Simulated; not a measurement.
# KCd4P3, BLYP: a self-consistent calculation at fixed positions

Program: an electronic-structure code (development build), plane waves with its own PAW datasets. The cell is strained, with displaced atoms. It was generated, and needn't be a real material.

## Input

Lengths are in Å, energies in eV and positions fractional. Keys for the starting density, mixing and convergence are left out.

```yaml
crystal:
  lattice:
    - [4.337622, -0.004126, -0.034096]
    - [-2.172385, 3.758688, -0.017719]
    - [-2.262372, 1.145513, 11.806973]
  atoms:
    - { symbol: K, position: [0.539938, 0.499449, 0.529182] }
    - { symbol: Cd, position: [0.077818, 0.964493, 0.254784] }
    - { symbol: Cd, position: [0.996547, 0.173746, 0.740479] }
    - { symbol: Cd, position: [0.311673, 0.706263, 0.878619] }
    - { symbol: Cd, position: [0.699295, 0.3009, 0.109436] }
    - { symbol: P, position: [0.179168, 0.7184, 0.675068] }
    - { symbol: P, position: [0.775285, 0.308053, 0.321308] }
    - { symbol: P, position: [0.052574, 0.996348, 0.02293] }
kpoints:
  mp_grid: { grid: [5, 5, 2], shift: [0.5, 0.0, 0.0] }
magnetization:
  spin_polarized: false
scf:
  occupations: { method: fermi_dirac, width: 0.1099 }
  lower_state_search: "off"
hamiltonian:
  pseudopotentials: { kind: paw }
  xc: blyp
basis:
  ecutwfc: 420
```

## Result

- Free energy: -36902.1721 eV per cell, -4612.7715 eV per atom (its zero depends on the PAW datasets)
- Energy extrapolated to zero smearing: -36902.1620 eV per cell
- Valence electrons: 104
- k-points at the start of the run: 26
- Spin: not polarised

Electrons near each atom are the smooth valence density's integral over a sphere (radii in Å: K 1.40, Cd 1.40, P 1.39). The spheres may overlap, only waves up to 11 Å⁻¹ are summed, and the values aren't ionic charges.

| Atom | Electrons |
|---|---|
| K 1 | 7.91 |
| Cd 2 | 18.84 |
| Cd 3 | 19.02 |
| Cd 4 | 18.77 |
| Cd 5 | 18.85 |
| P 6 | 4.89 |
| P 7 | 4.49 |
| P 8 | 4.40 |

Long-wave Fourier components of the smooth valence density, as its integral over the cell times exp(-iG·r), in electrons:

| h k l | d, Å | Re | Im |
|---|---|---|---|
| 0 0 1 | 11.799 | 19.3 | 1.82 |
| 0 0 2 | 5.899 | -25.2 | -4.57 |
| 0 0 3 | 3.933 | -10.3 | 0.45 |
| 0 1 0 | 3.742 | 8.11 | -9.75 |
| 1 -1 -1 | 3.740 | 15.8 | 4.97 |
| 1 0 0 | 3.723 | 16.4 | -5.60 |
| 1 0 -1 | 3.688 | -17.1 | -1.19 |
| 1 -1 0 | 3.674 | -2.93 | 0.40 |
| 0 1 1 | 3.661 | -5.43 | -8.59 |
| 0 1 -1 | 3.481 | 7.88 | 8.52 |
| 1 -1 -2 | 3.466 | 6.11 | -3.63 |
| 1 0 1 | 3.427 | 12.8 | -1.00 |
| 1 0 -2 | 3.347 | -55.8 | 10.0 |
| 1 -1 1 | 3.314 | -52.4 | -4.04 |

This state isn't known to be the ground state.
